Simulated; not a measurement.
# Ba2ReP6Mg, HSE06: a self-consistent calculation at fixed positions

Program: an electronic-structure code (development build), plane waves with its own PAW datasets. The cell is a known structure type with other elements put in, at an estimated volume. It was generated, and needn't be a real material.

## Input

Lengths are in Å, energies in eV and positions fractional. Keys for the starting density, mixing and convergence are left out.

```yaml
crystal:
  lattice:
    - [0.0, 4.507516, 4.507516]
    - [4.507516, 0.0, 4.507516]
    - [4.507516, 4.507516, 0.0]
  atoms:
    - { symbol: Ba, position: [0.25, 0.25, 0.25] }
    - { symbol: Ba, position: [0.75, 0.75, 0.75] }
    - { symbol: Re, position: [0.0, 0.0, 0.0] }
    - { symbol: P, position: [0.7575, 0.2425, 0.2425] }
    - { symbol: P, position: [0.2425, 0.7575, 0.2425] }
    - { symbol: P, position: [0.2425, 0.7575, 0.7575] }
    - { symbol: P, position: [0.7575, 0.2425, 0.7575] }
    - { symbol: P, position: [0.2425, 0.2425, 0.7575] }
    - { symbol: P, position: [0.7575, 0.7575, 0.2425] }
    - { symbol: Mg, position: [0.5, 0.5, 0.5] }
kpoints:
  mp_grid: { grid: [2, 2, 2], shift: [0, 0, 0] }
magnetization:
  spin_polarized: false
scf:
  occupations: { method: fermi_dirac }
hamiltonian:
  pseudopotentials: { kind: paw }
  xc: hse06
basis:
  ecutwfc: 420
```

## Result

The hybrid ran on the mesh above. Its free energy and density were then corrected to a 4×4×4 mesh, by adding the change that a PBE run showed between the two meshes.

- Free energy: -29237.1956 eV per cell, -2923.7196 eV per atom (its zero depends on the PAW datasets)
- Valence electrons: 75
- k-points at the start of the run: 3
- Spin: not polarised

Electrons near each atom are the smooth valence density's integral over a sphere (radii in Å: Ba 1.40, Re 1.40, P 1.39, Mg 1.40). The spheres may overlap, only waves up to 11 Å⁻¹ are summed, and the values aren't ionic charges.

| Atom | Electrons |
|---|---|
| Ba 1 | 7.47 |
| Ba 2 | 7.47 |
| Re 3 | 14.95 |
| P 4 | 4.80 |
| P 5 | 4.80 |
| P 6 | 4.80 |
| P 7 | 4.80 |
| P 8 | 4.80 |
| P 9 | 4.80 |
| Mg 10 | 9.92 |

Long-wave Fourier components of the smooth valence density, as its integral over the cell times exp(-iG·r), in electrons:

| h k l | d, Å | Re | Im |
|---|---|---|---|
| 0 0 1 | 5.205 | 4.36 | 0.00 |
| 0 1 0 | 5.205 | 4.36 | 0.00 |
| 1 0 0 | 5.205 | 4.36 | 0.00 |
| 1 1 1 | 5.205 | 4.36 | 0.00 |
| 0 1 1 | 4.508 | 14.2 | 0.00 |
| 1 0 1 | 4.508 | 14.2 | 0.00 |
| 1 1 0 | 4.508 | 14.2 | 0.00 |
| 1 2 1 | 3.187 | 19.6 | 0.00 |
| 2 1 1 | 3.187 | 19.6 | 0.00 |
| 0 1 -1 | 3.187 | 19.6 | 0.00 |
| 1 0 -1 | 3.187 | 19.6 | 0.00 |
| 1 1 2 | 3.187 | 19.6 | 0.00 |
| 1 -1 0 | 3.187 | 19.6 | 0.00 |
| 0 1 2 | 2.718 | 0.52 | 0.00 |

This state isn't known to be the ground state.
